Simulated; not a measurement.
# Cr2Cl4, HSE06: a self-consistent calculation at fixed positions

Program: an electronic-structure code (development build), plane waves with its own PAW datasets. The cell matches entry 9009085 of the Crystallography Open Database, at 0.996 times its volume per atom.

## Input

Lengths are in Å, energies in eV and positions fractional. Keys for the starting density, mixing and convergence are left out.

```yaml
crystal:
  lattice:
    - [5.96556631, 0.0, 0.0]
    - [0.0, 6.61464868, 0.0]
    - [0.0, 0.0, 3.48307587]
  atoms:
    - { symbol: Cr, position: [0.0, 0.0, 0.0], spin: 3.0 }
    - { symbol: Cr, position: [0.5, 0.5, 0.5], spin: -3.0 }
    - { symbol: Cl, position: [0.278, 0.362, 0.0] }
    - { symbol: Cl, position: [0.722, 0.638, 0.0] }
    - { symbol: Cl, position: [0.778, 0.138, 0.5] }
    - { symbol: Cl, position: [0.222, 0.862, 0.5] }
kpoints:
  mp_grid: { grid: [3, 3, 5], shift: [0, 0, 0] }
magnetization:
  spin_polarized: true
scf:
  occupations: { method: fermi_dirac }
hamiltonian:
  pseudopotentials: { kind: paw }
  xc: hse06
basis:
  ecutwfc: 420
```

## Result

- Free energy: -11082.4100 eV per cell, -1847.0683 eV per atom (its zero depends on the PAW datasets)
- Energy extrapolated to zero smearing: -11082.4100 eV per cell
- Valence electrons: 56
- k-points at the start of the run: 15
- Spin: collinear
- Total spin moment of the cell: about 0.0 μB

Electrons near each atom are the smooth valence density's integral over a sphere (radii in Å: Cr 1.40, Cl 1.28). The spheres may overlap, only waves up to 11 Å⁻¹ are summed, and the values aren't ionic charges. The spin moments are the program's own, from other spheres that don't overlap.

| Atom | Electrons | Spin moment, μB |
|---|---|---|
| Cr 1 | 13.08 | 3.43 |
| Cr 2 | 13.08 | -3.43 |
| Cl 3 | 6.31 | 0.02 |
| Cl 4 | 6.31 | 0.02 |
| Cl 5 | 6.31 | -0.02 |
| Cl 6 | 6.31 | -0.02 |

Long-wave Fourier components of the smooth valence density, as its integral over the cell times exp(-iG·r), in electrons:

| h k l | d, Å | Re | Im |
|---|---|---|---|
| 1 1 0 | 4.430 | 24.8 | 0.00 |
| 1 -1 0 | 4.430 | 24.8 | 0.00 |
| 0 2 0 | 3.307 | 17.3 | 0.00 |
| 0 1 1 | 3.082 | 9.49 | 0.00 |
| 0 1 -1 | 3.082 | 9.49 | 0.00 |
| 1 0 1 | 3.008 | 16.2 | 0.00 |
| 1 0 -1 | 3.008 | 16.2 | 0.00 |
| 2 0 0 | 2.983 | 5.69 | 0.00 |
| 1 2 0 | 2.893 | 12.9 | 0.00 |
| 1 -2 0 | 2.893 | -12.9 | 0.00 |
| 1 1 1 | 2.738 | -9.17 | 0.00 |
| 1 1 -1 | 2.738 | -9.17 | 0.00 |
| 1 -1 1 | 2.738 | 9.17 | 0.00 |
| 1 -1 -1 | 2.738 | 9.17 | 0.00 |

This state isn't known to be the ground state.
